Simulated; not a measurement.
# O8Ta2Si2, PBE: a self-consistent calculation at fixed positions

Program: an electronic-structure code (development build), plane waves with its own PAW datasets. The cell is a known structure type with other elements put in, then strained and with its atoms displaced. It was generated, and needn't be a real material.

## Input

Lengths are in Å, energies in eV and positions fractional. Keys for the starting density, mixing and convergence are left out.

```yaml
crystal:
  lattice:
    - [-3.190732, 3.196426, 2.785814]
    - [3.273046, -3.205782, 2.889631]
    - [3.135933, 3.150983, -2.796409]
  atoms:
    - { symbol: O, position: [0.481392, 0.324982, 0.158487] }
    - { symbol: O, position: [0.082353, 0.413495, 0.349042] }
    - { symbol: O, position: [0.139583, 0.307587, 0.838836] }
    - { symbol: O, position: [0.051464, 0.7351, 0.666847] }
    - { symbol: O, position: [0.262727, 0.928749, 0.343244] }
    - { symbol: O, position: [0.680165, 0.508416, 0.825167] }
    - { symbol: O, position: [0.612717, 0.916897, 0.662048] }
    - { symbol: O, position: [0.670652, 0.852658, 0.148698] }
    - { symbol: Ta, position: [0.002399, 0.996919, 0.994549] }
    - { symbol: Ta, position: [0.740701, 0.248074, 0.501253] }
    - { symbol: Si, position: [0.477953, 0.479006, 0.971583] }
    - { symbol: Si, position: [0.253872, 0.763374, 0.513248] }
kpoints:
  mp_grid: { grid: [4, 4, 4], shift: [0.5, 0.5, 0.5] }
magnetization:
  spin_polarized: false
scf:
  occupations: { method: fermi_dirac }
  lower_state_search: "off"
hamiltonian:
  pseudopotentials: { kind: paw }
  xc: pbe
basis:
  ecutwfc: 420
```

## Result

- Free energy: -25679.6405 eV per cell, -2139.9700 eV per atom (its zero depends on the PAW datasets)
- Energy extrapolated to zero smearing: -25679.5629 eV per cell
- Valence electrons: 82
- k-points at the start of the run: 32
- Spin: not polarised

Electrons near each atom are the smooth valence density's integral over a sphere (radii in Å: O 0.95, Ta 1.40, Si 1.40). The spheres may overlap, only waves up to 11 Å⁻¹ are summed, and the values aren't ionic charges.

| Atom | Electrons |
|---|---|
| O 1 | 6.07 |
| O 2 | 5.99 |
| O 3 | 6.12 |
| O 4 | 6.05 |
| O 5 | 6.10 |
| O 6 | 6.07 |
| O 7 | 6.02 |
| O 8 | 5.93 |
| Ta 9 | 11.67 |
| Ta 10 | 11.52 |
| Si 11 | 10.30 |
| Si 12 | 10.24 |

Long-wave Fourier components of the smooth valence density, as its integral over the cell times exp(-iG·r), in electrons:

| h k l | d, Å | Re | Im |
|---|---|---|---|
| 1 -1 0 | 4.548 | 1.09 | -0.25 |
| 0 0 1 | 4.471 | -0.24 | 1.75 |
| 0 1 0 | 4.310 | 5.13 | -4.72 |
| 0 1 -1 | 4.236 | 5.46 | 4.23 |
| 1 0 0 | 4.224 | 4.84 | 5.11 |
| 1 0 -1 | 4.188 | 6.44 | -6.10 |
| 1 -1 -1 | 3.203 | 25.0 | -0.83 |
| 1 -1 1 | 3.173 | 25.4 | 1.83 |
| 1 1 -1 | 2.837 | -0.68 | -0.39 |
| 1 -2 0 | 2.597 | -1.71 | 3.27 |
| 1 -2 1 | 2.572 | -1.98 | -0.15 |
| 0 1 1 | 2.565 | -2.05 | -2.82 |
| 2 -1 0 | 2.540 | -2.50 | 1.35 |
| 2 -1 -1 | 2.540 | -2.41 | -2.71 |

This state isn't known to be the ground state.
